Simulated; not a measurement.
# In2Si2O7, r2SCAN: a self-consistent calculation at fixed positions

Program: an electronic-structure code (development build), plane waves with its own PAW datasets. The cell is a slab in vacuum. It was generated, and needn't be a real material.

## Input

Lengths are in Å, energies in eV and positions fractional. Keys for the starting density, mixing and convergence are left out.

```yaml
crystal:
  lattice:
    - [5.424279, 0.0, 0.0]
    - [-1.323795, -5.256578, 0.0]
    - [0.0, 0.0, 20.60063918]
  atoms:
    - { symbol: In, position: [0.827553, 0.425774, 0.53811659] }
    - { symbol: In, position: [0.434054, 0.80189, 0.53808805] }
    - { symbol: Si, position: [0.264679, 0.265605, 0.44975884] }
    - { symbol: Si, position: [0.799938, 0.765438, 0.41260856] }
    - { symbol: O, position: [0.993645, 0.010167, 0.42262254] }
    - { symbol: O, position: [0.551206, 0.510962, 0.58739144] }
    - { symbol: O, position: [0.687189, 0.701415, 0.48047576] }
    - { symbol: O, position: [0.171257, 0.440575, 0.48904322] }
    - { symbol: O, position: [0.793402, 0.072202, 0.58404925] }
    - { symbol: O, position: [0.133012, 0.750447, 0.57731534] }
    - { symbol: O, position: [0.467004, 0.099586, 0.48303299] }
kpoints:
  mp_grid: { grid: [4, 4, 1], shift: [0.0, 0.0, 0.0] }
magnetization:
  spin_polarized: false
scf:
  occupations: { method: gaussian, width: 0.0662 }
  lower_state_search: "off"
hamiltonian:
  pseudopotentials: { kind: paw }
  xc: r2scan
efield:
  axis: 3
  dipole_correction: true
basis:
  ecutwfc: 500
```

## Result

- Free energy: -16471.4918 eV per cell, -1497.4083 eV per atom (its zero depends on the PAW datasets)
- Energy extrapolated to zero smearing: -16471.4828 eV per cell
- Valence electrons: 76
- k-points at the start of the run: 10
- Spin: not polarised

Electrons near each atom are the smooth valence density's integral over a sphere (radii in Å: In 1.40, Si 1.40, O 0.95). The spheres may overlap, only waves up to 11 Å⁻¹ are summed, and the values aren't ionic charges.

| Atom | Electrons |
|---|---|
| In 1 | 11.70 |
| In 2 | 12.36 |
| Si 3 | 5.92 |
| Si 4 | 6.10 |
| O 5 | 5.95 |
| O 6 | 5.56 |
| O 7 | 5.99 |
| O 8 | 6.01 |
| O 9 | 5.40 |
| O 10 | 5.64 |
| O 11 | 5.79 |

Long-wave Fourier components of the smooth valence density, as its integral over the cell times exp(-iG·r), in electrons:

| h k l | d, Å | Re | Im |
|---|---|---|---|
| 0 0 1 | 20.601 | -70.4 | 7.34 |
| 0 0 2 | 10.300 | 55.3 | -13.1 |
| 0 0 3 | 6.867 | -35.5 | 16.0 |
| 1 0 0 | 5.260 | -3.55 | 7.38 |
| 0 1 0 | 5.257 | -3.28 | 8.51 |
| 0 0 4 | 5.150 | 16.2 | -15.5 |
| 1 0 1 | 5.096 | 1.99 | -9.89 |
| 1 0 -1 | 5.096 | 5.89 | -2.80 |
| 0 1 1 | 5.093 | 1.39 | -11.9 |
| 0 1 -1 | 5.093 | 5.74 | -3.42 |
| 1 0 2 | 4.685 | -1.39 | 9.65 |
| 1 0 -2 | 4.685 | -8.58 | -2.27 |
| 0 1 2 | 4.682 | -0.15 | 13.0 |
| 0 1 -2 | 4.682 | -8.53 | -2.02 |

This state isn't known to be the ground state.
